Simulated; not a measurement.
# TaO, LDA: a self-consistent calculation at fixed positions

Program: an electronic-structure code (development build), plane waves with its own PAW datasets. The system is an isolated atom, molecule or cluster in a periodic box.

## Input

Lengths are in Å, energies in eV and positions fractional. Keys for the starting density, mixing and convergence are left out.

```yaml
crystal:
  lattice:
    - [10.667099, 0.0, 0.0]
    - [0.0, 11.89505, 0.0]
    - [0.0, 0.0, 11.303019]
  atoms:
    - { symbol: Ta, position: [0.327592, 0.813676, 0.113565] }
    - { symbol: O, position: [0.323064, 0.770622, 0.887431] }
kpoints:
  mp_grid: { grid: [1, 1, 1], shift: [0.0, 0.0, 0.0] }
magnetization:
  spin_polarized: false
scf:
  occupations: { method: methfessel_paxton, width: 0.1431 }
  lower_state_search: "off"
hamiltonian:
  pseudopotentials: { kind: paw }
  xc: lda
basis:
  ecutwfc: 420
```

## Result

- Free energy: -10224.6961 eV per cell, -5112.3481 eV per atom (its zero depends on the PAW datasets)
- Energy extrapolated to zero smearing: -10224.6887 eV per cell
- Valence electrons: 19
- k-points at the start of the run: 1
- Spin: not polarised

Electrons near each atom are the smooth valence density's integral over a sphere (radii in Å: Ta 1.40, O 0.95). The spheres may overlap, only waves up to 11 Å⁻¹ are summed, and the values aren't ionic charges.

| Atom | Electrons |
|---|---|
| Ta 1 | 10.50 |
| O 2 | 5.18 |

Long-wave Fourier components of the smooth valence density, as its integral over the cell times exp(-iG·r), in electrons:

| h k l | d, Å | Re | Im |
|---|---|---|---|
| 0 1 0 | 11.895 | 5.44 | 17.2 |
| 0 0 1 | 11.303 | 13.8 | -3.71 |
| 1 0 0 | 10.667 | -8.25 | -15.9 |
| 0 1 1 | 8.194 | 6.82 | 10.1 |
| 0 1 -1 | 8.194 | 1.06 | 14.8 |
| 1 1 0 | 7.941 | 12.1 | -12.0 |
| 1 -1 0 | 7.941 | -16.8 | 2.93 |
| 1 0 1 | 7.758 | -8.91 | -9.92 |
| 1 0 -1 | 7.758 | -3.08 | -13.3 |
| 1 1 1 | 6.498 | 5.56 | -9.94 |
| 1 1 -1 | 6.498 | 12.0 | -7.51 |
| 1 -1 1 | 6.498 | -12.9 | 5.42 |
| 1 -1 -1 | 6.498 | -11.6 | -1.14 |
| 0 2 0 | 5.947 | -12.7 | 8.80 |

This state isn't known to be the ground state.
